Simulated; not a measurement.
# BiONH3, a composed functional: a self-consistent calculation at fixed positions

Program: an electronic-structure code (development build), plane waves with its own PAW datasets. The system is an isolated atom, molecule or cluster in a periodic box.

## Input

Lengths are in Å, energies in eV and positions fractional. Keys for the starting density, mixing and convergence are left out.

```yaml
crystal:
  lattice:
    - [11.403171, 0.0, 0.0]
    - [0.0, 11.724348, 0.0]
    - [0.0, 0.0, 10.561979]
  atoms:
    - { symbol: Bi, position: [0.411064403, 0.53412471, 0.431930978] }
    - { symbol: O, position: [0.390224978, 0.379535138, 0.421303843] }
    - { symbol: "N", position: [0.57268725, 0.578317126, 0.485716286] }
    - { symbol: H, position: [0.609775022, 0.497323792, 0.511611024] }
    - { symbol: H, position: [0.608716855, 0.619953119, 0.423123082] }
    - { symbol: H, position: [0.568702969, 0.620464862, 0.578696157] }
kpoints:
  mp_grid: { grid: [1, 1, 1], shift: [0, 0, 0] }
magnetization:
  spin_polarized: false
scf:
  occupations: { method: fermi_dirac }
hamiltonian:
  pseudopotentials: { kind: paw }
  xc: { exchange: pbe, correlation: pbe, exx: { coeff: 0.4, omega: 0.27 } }
basis:
  ecutwfc: 420
```

## Result

- Free energy: -13395.9547 eV per cell, -2232.6591 eV per atom (its zero depends on the PAW datasets)
- Valence electrons: 29
- k-points at the start of the run: 1
- Spin: not polarised

Electrons near each atom are the smooth valence density's integral over a sphere (radii in Å: Bi 1.40, O 0.95, N 1.02, H 0.66). The spheres may overlap, only waves up to 11 Å⁻¹ are summed, and the values aren't ionic charges.

| Atom | Electrons |
|---|---|
| Bi 1 | 13.42 |
| O 2 | 5.69 |
| N 3 | 5.62 |
| H 4 | 0.84 |
| H 5 | 1.16 |
| H 6 | 0.81 |

Long-wave Fourier components of the smooth valence density, as its integral over the cell times exp(-iG·r), in electrons:

| h k l | d, Å | Re | Im |
|---|---|---|---|
| 0 1 0 | 11.724 | -24.7 | 2.12 |
| 1 0 0 | 11.403 | -23.3 | -8.09 |
| 0 0 1 | 10.562 | -25.4 | -9.19 |
| 1 1 0 | 8.174 | 17.3 | 4.78 |
| 1 -1 0 | 8.174 | 22.7 | 9.00 |
| 0 1 1 | 7.847 | 21.1 | 5.75 |
| 0 1 -1 | 7.847 | 22.3 | -9.90 |
| 1 0 1 | 7.749 | 15.9 | 13.9 |
| 1 0 -1 | 7.749 | 25.0 | -0.68 |
| 1 1 1 | 6.465 | -10.9 | -9.07 |
| 1 1 -1 | 6.465 | -19.3 | 1.86 |
| 1 -1 1 | 6.465 | -16.5 | -14.7 |
| 1 -1 -1 | 6.465 | -23.4 | -0.66 |
| 0 2 0 | 5.862 | 14.7 | -4.67 |

This state isn't known to be the ground state.
